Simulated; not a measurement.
# H4Mg2, PBE: a self-consistent calculation at fixed positions

Program: an electronic-structure code (development build), plane waves with its own PAW datasets. The cell matches entry 4124639 of the Crystallography Open Database, at 0.972 times its volume per atom.

## Input

Lengths are in Å, energies in eV and positions fractional. Keys for the starting density, mixing and convergence are left out.

```yaml
crystal:
  lattice:
    - [4.474053, 0.0, 0.0]
    - [0.0, 4.474053, 0.0]
    - [0.0, 0.0, 2.991914]
  atoms:
    - { symbol: H, position: [0.306, 0.306, 0.0] }
    - { symbol: H, position: [0.194, 0.806, 0.5] }
    - { symbol: H, position: [0.694, 0.694, 0.0] }
    - { symbol: H, position: [0.806, 0.194, 0.5] }
    - { symbol: Mg, position: [0.0, 0.0, 0.0] }
    - { symbol: Mg, position: [0.5, 0.5, 0.5] }
kpoints:
  mp_grid: { grid: [4, 4, 6], shift: [0.0, 0.0, 0.5] }
magnetization:
  spin_polarized: false
scf:
  occupations: { method: fermi_dirac }
  lower_state_search: "off"
hamiltonian:
  pseudopotentials: { kind: paw }
  xc: pbe
basis:
  ecutwfc: 420
```

## Result

- Free energy: -3912.1771 eV per cell, -652.0295 eV per atom (its zero depends on the PAW datasets)
- Energy extrapolated to zero smearing: -3912.1771 eV per cell
- Valence electrons: 24
- k-points at the start of the run: 18
- Spin: not polarised

Electrons near each atom are the smooth valence density's integral over a sphere (radii in Å: H 0.66, Mg 1.40). The spheres may overlap, only waves up to 11 Å⁻¹ are summed, and the values aren't ionic charges.

| Atom | Electrons |
|---|---|
| H 1 | 0.70 |
| H 2 | 0.70 |
| H 3 | 0.70 |
| H 4 | 0.70 |
| Mg 5 | 9.10 |
| Mg 6 | 9.10 |

Long-wave Fourier components of the smooth valence density, as its integral over the cell times exp(-iG·r), in electrons:

| h k l | d, Å | Re | Im |
|---|---|---|---|
| 1 1 0 | 3.164 | 14.9 | 0.00 |
| 1 -1 0 | 3.164 | 14.9 | 0.00 |
| 0 1 1 | 2.487 | 12.0 | 0.00 |
| 0 1 -1 | 2.487 | 12.0 | 0.00 |
| 1 0 1 | 2.487 | 12.0 | 0.00 |
| 1 0 -1 | 2.487 | 12.0 | 0.00 |
| 0 2 0 | 2.237 | 10.6 | 0.00 |
| 2 0 0 | 2.237 | 10.6 | 0.00 |
| 1 1 1 | 2.174 | -2.07 | 0.00 |
| 1 1 -1 | 2.174 | -2.07 | 0.00 |
| 1 -1 1 | 2.174 | 2.07 | 0.00 |
| 1 -1 -1 | 2.174 | 2.07 | 0.00 |
| 1 2 0 | 2.001 | 1.24 | 0.00 |
| 1 -2 0 | 2.001 | -1.24 | 0.00 |

This state isn't known to be the ground state.
